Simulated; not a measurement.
# Bi4S3, r2SCAN: a self-consistent calculation at fixed positions

Program: an electronic-structure code (development build), plane waves with its own PAW datasets. The cell is strained, with displaced atoms. It was generated, and needn't be a real material.

## Input

Lengths are in Å, energies in eV and positions fractional. Keys for the starting density, mixing and convergence are left out.

```yaml
crystal:
  lattice:
    - [2.04345, 3.569345, -0.009041]
    - [-2.191906, 3.655056, -0.004545]
    - [0.035334, -2.432824, 13.572671]
  atoms:
    - { symbol: Bi, position: [0.117847, 0.179147, 0.419377] }
    - { symbol: Bi, position: [0.901475, 0.841462, 0.570013] }
    - { symbol: Bi, position: [0.280993, 0.268925, 0.862267] }
    - { symbol: Bi, position: [0.63061, 0.704531, 0.130316] }
    - { symbol: S, position: [0.024429, 0.047759, 0.010078] }
    - { symbol: S, position: [0.368262, 0.404006, 0.279744] }
    - { symbol: S, position: [0.54408, 0.616256, 0.702821] }
kpoints:
  mp_grid: { grid: [5, 5, 2], shift: [0.5, 0.0, 0.5] }
magnetization:
  spin_polarized: false
scf:
  occupations: { method: fermi_dirac, width: 0.0338 }
  lower_state_search: "off"
hamiltonian:
  pseudopotentials: { kind: paw }
  xc: r2scan
total_charge: 2
basis:
  ecutwfc: 500
```

## Result

- Free energy: -52377.4209 eV per cell, -7482.4887 eV per atom (its zero depends on the PAW datasets)
- Energy extrapolated to zero smearing: -52377.4135 eV per cell
- Valence electrons: 76
- k-points at the start of the run: 25
- Spin: not polarised

Electrons near each atom are the smooth valence density's integral over a sphere (radii in Å: Bi 1.40, S 1.32). The spheres may overlap, only waves up to 11 Å⁻¹ are summed, and the values aren't ionic charges.

| Atom | Electrons |
|---|---|
| Bi 1 | 12.57 |
| Bi 2 | 12.59 |
| Bi 3 | 12.35 |
| Bi 4 | 12.42 |
| S 5 | 5.13 |
| S 6 | 4.99 |
| S 7 | 4.96 |

Long-wave Fourier components of the smooth valence density, as its integral over the cell times exp(-iG·r), in electrons:

| h k l | d, Å | Re | Im |
|---|---|---|---|
| 0 0 1 | 13.568 | -3.51 | -0.94 |
| 0 0 2 | 6.784 | 8.10 | -0.78 |
| 0 0 3 | 4.523 | -11.2 | -1.42 |
| 0 1 0 | 3.703 | 3.37 | -1.59 |
| 0 1 -1 | 3.658 | -8.09 | -2.36 |
| 1 1 -1 | 3.597 | 6.56 | -4.44 |
| 1 0 0 | 3.573 | 4.23 | -5.20 |
| 1 1 0 | 3.552 | -11.2 | -5.58 |
| 1 0 -1 | 3.536 | -16.5 | -3.00 |
| 0 1 1 | 3.492 | -3.92 | 0.49 |
| 1 1 -2 | 3.406 | 0.02 | 5.87 |
| 0 0 4 | 3.392 | -15.9 | -2.34 |
| 0 1 -2 | 3.382 | -18.4 | -0.60 |
| 1 0 1 | 3.380 | -9.97 | 1.02 |

This state isn't known to be the ground state.
